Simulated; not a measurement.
# K4Sb4Mn4, r2SCAN: a self-consistent calculation at fixed positions

Program: an electronic-structure code (development build), plane waves with its own PAW datasets. The cell is strained, with displaced atoms. It was generated, and needn't be a real material.

## Input

Lengths are in Å, energies in eV and positions fractional. Keys for the starting density, mixing and convergence are left out.

```yaml
crystal:
  lattice:
    - [9.427452, -0.180156, -0.08059]
    - [-0.090078, 4.57182, -0.016553]
    - [-0.070693, -0.02904, 8.060843]
  atoms:
    - { symbol: K, position: [0.994673, 0.492076, 0.656222] }
    - { symbol: K, position: [0.498105, 0.493989, 0.655788] }
    - { symbol: K, position: [0.254992, 0.009943, 0.350333] }
    - { symbol: K, position: [0.748974, 0.004727, 0.347003] }
    - { symbol: Sb, position: [0.998556, 0.502489, 0.197365] }
    - { symbol: Sb, position: [0.496464, 0.495261, 0.197053] }
    - { symbol: Sb, position: [0.242687, 0.998906, 0.795394] }
    - { symbol: Sb, position: [0.745874, 0.004223, 0.80534] }
    - { symbol: Mn, position: [0.997707, 0.997162, 0.003902] }
    - { symbol: Mn, position: [0.49825, 0.007421, 0.995701] }
    - { symbol: Mn, position: [0.247421, 0.494106, 0.996911] }
    - { symbol: Mn, position: [0.746488, 0.500797, 0.996688] }
kpoints:
  mp_grid: { grid: [2, 4, 3], shift: [0.5, 0.5, 0.5] }
magnetization:
  spin_polarized: false
scf:
  occupations: { method: fermi_dirac }
  lower_state_search: "off"
hamiltonian:
  pseudopotentials: { kind: paw }
  xc: r2scan
basis:
  ecutwfc: 500
```

## Result

- Free energy: -47776.9091 eV per cell, -3981.4091 eV per atom (its zero depends on the PAW datasets)
- Energy extrapolated to zero smearing: -47776.5939 eV per cell
- Valence electrons: 156
- k-points at the start of the run: 12
- Spin: not polarised

Electrons near each atom are the smooth valence density's integral over a sphere (radii in Å: K 1.40, Sb 1.40, Mn 1.40). The spheres may overlap, only waves up to 11 Å⁻¹ are summed, and the values aren't ionic charges.

| Atom | Electrons |
|---|---|
| K 1 | 7.86 |
| K 2 | 7.86 |
| K 3 | 7.86 |
| K 4 | 7.85 |
| Sb 5 | 13.15 |
| Sb 6 | 13.15 |
| Sb 7 | 13.15 |
| Sb 8 | 13.17 |
| Mn 9 | 14.08 |
| Mn 10 | 14.07 |
| Mn 11 | 14.06 |
| Mn 12 | 14.09 |

Long-wave Fourier components of the smooth valence density, as its integral over the cell times exp(-iG·r), in electrons:

| h k l | d, Å | Re | Im |
|---|---|---|---|
| 1 0 0 | 9.421 | -0.12 | 0.05 |
| 0 0 1 | 8.060 | 56.1 | 1.00 |
| 1 0 -1 | 6.178 | 0.10 | 1.03 |
| 1 0 1 | 6.072 | 0.16 | 0.59 |
| 2 0 0 | 4.710 | 0.06 | -0.36 |
| 0 1 0 | 4.569 | -0.01 | -2.37 |
| 1 -1 0 | 4.175 | 0.43 | -1.19 |
| 2 0 -1 | 4.098 | -1.32 | 20.6 |
| 1 1 0 | 4.050 | -0.29 | 1.28 |
| 2 0 1 | 4.036 | 2.60 | -22.5 |
| 0 0 2 | 4.030 | 3.97 | 0.72 |
| 0 1 -1 | 3.988 | -0.69 | -20.7 |
| 0 1 1 | 3.962 | -0.55 | 20.1 |
| 1 0 -2 | 3.729 | 0.72 | 1.90 |

This state isn't known to be the ground state.
